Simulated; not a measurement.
# SnF2N2H4, r2SCAN: a self-consistent calculation at fixed positions

Program: an electronic-structure code (development build), plane waves with its own PAW datasets. The cell is a slab in vacuum. It was generated, and needn't be a real material.

## Input

Lengths are in Å, energies in eV and positions fractional. Keys for the starting density, mixing and convergence are left out.

```yaml
crystal:
  lattice:
    - [5.645328, 0.0, 0.0]
    - [-0.753238, -3.166578, 0.0]
    - [0.0, 0.0, 21.02798412]
  atoms:
    - { symbol: Sn, position: [0.099628, 0.054424, 0.46423736] }
    - { symbol: F, position: [0.786092, 0.891893, 0.40422325] }
    - { symbol: F, position: [0.424293, 0.179592, 0.52109029] }
    - { symbol: "N", position: [0.249363, 0.604647, 0.40871567] }
    - { symbol: "N", position: [0.968564, 0.462477, 0.51764284] }
    - { symbol: H, position: [0.505949, 0.685678, 0.59577675] }
    - { symbol: H, position: [0.028546, 0.451168, 0.57010341] }
    - { symbol: H, position: [0.431602, 0.724283, 0.41117884] }
    - { symbol: H, position: [0.770061, 0.353592, 0.51465636] }
kpoints:
  mp_grid: { grid: [4, 6, 1], shift: [0.5, 0.5, 0.0] }
magnetization:
  spin_polarized: false
scf:
  occupations: { method: fermi_dirac }
  lower_state_search: "off"
hamiltonian:
  pseudopotentials: { kind: paw }
  xc: r2scan
efield:
  axis: 3
  dipole_correction: true
  amplitude: 0.011
basis:
  ecutwfc: 500
```

## Result

- Free energy: -8487.3759 eV per cell, -943.0418 eV per atom (its zero depends on the PAW datasets)
- Energy extrapolated to zero smearing: -8487.2736 eV per cell
- Valence electrons: 42
- k-points at the start of the run: 12
- Spin: not polarised

Electrons near each atom are the smooth valence density's integral over a sphere (radii in Å: Sn 1.40, F 0.96, N 1.02, H 0.66). The spheres may overlap, only waves up to 11 Å⁻¹ are summed, and the values aren't ionic charges.

| Atom | Electrons |
|---|---|
| Sn 1 | 12.49 |
| F 2 | 6.67 |
| F 3 | 6.66 |
| N 4 | 4.90 |
| N 5 | 5.21 |
| H 6 | 0.39 |
| H 7 | 0.73 |
| H 8 | 0.95 |
| H 9 | 0.80 |

Long-wave Fourier components of the smooth valence density, as its integral over the cell times exp(-iG·r), in electrons:

| h k l | d, Å | Re | Im |
|---|---|---|---|
| 0 0 1 | 21.028 | -38.7 | -7.78 |
| 0 0 2 | 10.514 | 29.9 | 12.8 |
| 0 0 3 | 7.009 | -18.6 | -13.6 |
| 1 0 0 | 5.492 | 8.52 | -6.40 |
| 1 0 1 | 5.314 | -8.23 | 3.54 |
| 1 0 -1 | 5.314 | -8.02 | 9.49 |
| 0 0 4 | 5.257 | 8.31 | 10.2 |
| 1 0 2 | 4.868 | 7.52 | -1.37 |
| 1 0 -2 | 4.868 | 6.49 | -12.1 |
| 1 0 3 | 4.323 | -6.75 | -0.05 |
| 1 0 -3 | 4.323 | -3.97 | 13.6 |
| 0 0 5 | 4.206 | -1.53 | -4.18 |
| 1 0 4 | 3.798 | 6.13 | 1.05 |
| 1 0 -4 | 3.798 | 0.85 | -13.6 |

This state isn't known to be the ground state.
